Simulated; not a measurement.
# S8Tl4Au2P2, r2SCAN: a self-consistent calculation at fixed positions

Program: an electronic-structure code (development build), plane waves with its own PAW datasets. The cell is a known structure type with other elements put in, at an estimated volume, with no exact symmetry. It was generated, and needn't be a real material.

## Input

Lengths are in Å, energies in eV and positions fractional. Keys for the starting density, mixing and convergence are left out.

```yaml
crystal:
  lattice:
    - [6.45694483, -0.01452479, -0.02730741]
    - [-0.01499674, 6.71833688, -0.01081854]
    - [-0.65424227, -0.01349455, 9.43698052]
  atoms:
    - { symbol: S, position: [0.863217, 0.481423, 0.232731] }
    - { symbol: S, position: [0.13001, 0.988513, 0.769622] }
    - { symbol: S, position: [0.145331, 0.538537, 0.787906] }
    - { symbol: S, position: [0.870836, 0.974544, 0.243362] }
    - { symbol: Tl, position: [0.413693, 0.212941, 0.133901] }
    - { symbol: Tl, position: [0.580186, 0.759769, 0.853587] }
    - { symbol: S, position: [0.307465, 0.237628, 0.497601] }
    - { symbol: S, position: [0.699617, 0.745622, 0.479574] }
    - { symbol: Au, position: [0.986428, 0.519244, 0.010868] }
    - { symbol: Au, position: [0.019389, 0.011821, 0.014001] }
    - { symbol: P, position: [0.256278, 0.264876, 0.743242] }
    - { symbol: P, position: [0.748209, 0.729515, 0.273725] }
    - { symbol: Tl, position: [0.78774, 0.312295, 0.549866] }
    - { symbol: Tl, position: [0.172384, 0.779017, 0.444551] }
    - { symbol: S, position: [0.59331, 0.259292, 0.818985] }
    - { symbol: S, position: [0.42777, 0.767317, 0.149655] }
kpoints:
  mp_grid: { grid: [3, 3, 2], shift: [0.0, 0.0, 0.0] }
magnetization:
  spin_polarized: false
scf:
  occupations: { method: fermi_dirac, width: 0.0357 }
  lower_state_search: "off"
hamiltonian:
  pseudopotentials: { kind: paw }
  xc: r2scan
basis:
  ecutwfc: 500
```

## Result

- Free energy: -80929.8306 eV per cell, -5058.1144 eV per atom (its zero depends on the PAW datasets)
- Energy extrapolated to zero smearing: -80929.8306 eV per cell
- Valence electrons: 148
- k-points at the start of the run: 10
- Spin: not polarised

Electrons near each atom are the smooth valence density's integral over a sphere (radii in Å: S 1.32, Tl 1.40, Au 1.40, P 1.39). The spheres may overlap, only waves up to 11 Å⁻¹ are summed, and the values aren't ionic charges.

| Atom | Electrons |
|---|---|
| S 1 | 5.74 |
| S 2 | 5.42 |
| S 3 | 5.48 |
| S 4 | 5.72 |
| Tl 5 | 11.14 |
| Tl 6 | 11.14 |
| S 7 | 5.14 |
| S 8 | 5.47 |
| Au 9 | 17.86 |
| Au 10 | 17.78 |
| P 11 | 5.04 |
| P 12 | 6.07 |
| Tl 13 | 11.17 |
| Tl 14 | 11.18 |
| S 15 | 5.24 |
| S 16 | 5.23 |

Long-wave Fourier components of the smooth valence density, as the integral over the cell of the density times exp(-iG·r), in electrons:

| h k l | d, Å | Re | Im |
|---|---|---|---|
| 0 0 1 | 9.434 | 24.8 | -3.00 |
| 0 1 0 | 6.718 | 0.83 | 3.53 |
| 1 0 0 | 6.439 | 23.0 | 0.46 |
| 1 0 -1 | 5.510 | 11.4 | 1.04 |
| 0 1 -1 | 5.481 | -1.92 | 4.36 |
| 0 1 1 | 5.464 | 8.38 | -3.11 |
| 1 0 1 | 5.146 | 16.5 | -7.54 |
| 0 0 2 | 4.717 | 24.3 | -1.77 |
| 1 -1 0 | 4.660 | -0.49 | -13.5 |
| 1 1 0 | 4.638 | -3.94 | -6.32 |
| 1 -1 -1 | 4.265 | 18.1 | 4.38 |
| 1 1 -1 | 4.256 | -18.7 | -3.29 |
| 1 -1 1 | 4.096 | 0.38 | 2.23 |
| 1 1 1 | 4.074 | -7.08 | 2.24 |

This state isn't known to be the ground state.
